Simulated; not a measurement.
# Sm2O12Mo2Ba4, PBE: a self-consistent calculation at fixed positions

Program: an electronic-structure code (development build), plane waves with its own PAW datasets. The cell is a slab in vacuum. It was generated, and needn't be a real material.

## Input

Lengths are in Å, energies in eV and positions fractional. Keys for the starting density, mixing and convergence are left out.

```yaml
crystal:
  lattice:
    - [5.969373, 0.0, 0.0]
    - [2.878839, -5.244578, 0.0]
    - [0.0, 0.0, 25.65365759]
  atoms:
    - { symbol: Sm, position: [0.449671, 0.44683, 0.33133677] }
    - { symbol: Sm, position: [0.127034, 0.116725, 0.52426774] }
    - { symbol: O, position: [0.970059, 0.465559, 0.47529322] }
    - { symbol: O, position: [0.6297, 0.149357, 0.6672641] }
    - { symbol: O, position: [0.633202, 0.095104, 0.37995152] }
    - { symbol: O, position: [0.303701, 0.761228, 0.57384604] }
    - { symbol: Mo, position: [0.779621, 0.802654, 0.43159129] }
    - { symbol: Mo, position: [0.465096, 0.461008, 0.6141542] }
    - { symbol: Ba, position: [0.474887, 0.445563, 0.47200766] }
    - { symbol: Ba, position: [0.11376, 0.133165, 0.66866323] }
    - { symbol: Ba, position: [0.137938, 0.096473, 0.37879361] }
    - { symbol: Ba, position: [0.804648, 0.778459, 0.56445185] }
    - { symbol: O, position: [0.950811, 0.94211, 0.46140388] }
    - { symbol: O, position: [0.628717, 0.582491, 0.66549209] }
    - { symbol: O, position: [0.091435, 0.654566, 0.38228111] }
    - { symbol: O, position: [0.753044, 0.30687, 0.57271708] }
    - { symbol: O, position: [0.633195, 0.653445, 0.37854067] }
    - { symbol: O, position: [0.299624, 0.286479, 0.57158674] }
    - { symbol: O, position: [0.48853, 0.946808, 0.46830375] }
    - { symbol: O, position: [0.167155, 0.621127, 0.66065439] }
kpoints:
  mp_grid: { grid: [4, 4, 1], shift: [0.5, 0.5, 0.0] }
magnetization:
  spin_polarized: false
scf:
  occupations: { method: fermi_dirac }
  lower_state_search: "off"
hamiltonian:
  pseudopotentials: { kind: paw }
  xc: pbe
efield:
  axis: 3
  dipole_correction: true
  amplitude: -0.198
basis:
  ecutwfc: 420
```

## Result

- Free energy: -57016.1375 eV per cell, -2850.8069 eV per atom (its zero depends on the PAW datasets)
- Energy extrapolated to zero smearing: -57015.3003 eV per cell
- Valence electrons: 172
- k-points at the start of the run: 8
- Spin: not polarised

Electrons near each atom are the smooth valence density's integral over a sphere (radii in Å: Sm 1.40, O 0.95, Mo 1.40, Ba 1.40). The spheres may overlap, only waves up to 11 Å⁻¹ are summed, and the values aren't ionic charges.

| Atom | Electrons |
|---|---|
| Sm 1 | 13.84 |
| Sm 2 | 14.01 |
| O 3 | 5.66 |
| O 4 | 5.48 |
| O 5 | 5.66 |
| O 6 | 5.74 |
| Mo 7 | 13.80 |
| Mo 8 | 13.45 |
| Ba 9 | 7.36 |
| Ba 10 | 7.29 |
| Ba 11 | 7.35 |
| Ba 12 | 7.35 |
| O 13 | 5.80 |
| O 14 | 5.53 |
| O 15 | 5.64 |
| O 16 | 5.76 |
| O 17 | 5.62 |
| O 18 | 5.69 |
| O 19 | 5.79 |
| O 20 | 5.56 |

Long-wave Fourier components of the smooth valence density, as its integral over the cell times exp(-iG·r), in electrons:

| h k l | d, Å | Re | Im |
|---|---|---|---|
| 0 0 1 | 25.654 | -133 | 3.55 |
| 0 0 2 | 12.827 | 47.8 | -2.00 |
| 0 0 3 | 8.551 | 19.7 | -3.42 |
| 0 0 4 | 6.413 | -33.1 | 5.99 |
| 0 1 0 | 5.245 | -10.0 | -3.27 |
| 1 0 0 | 5.233 | -12.8 | -2.54 |
| 1 1 0 | 5.143 | 12.4 | 7.83 |
| 0 1 1 | 5.138 | 10.0 | -0.86 |
| 0 1 -1 | 5.138 | -5.31 | 2.01 |
| 0 0 5 | 5.131 | 8.31 | -1.67 |
| 1 0 1 | 5.127 | 9.53 | 2.88 |
| 1 0 -1 | 5.127 | -0.50 | -1.47 |
| 1 1 1 | 5.043 | 3.24 | 3.03 |
| 1 1 -1 | 5.043 | -11.8 | -9.27 |

This state isn't known to be the ground state.
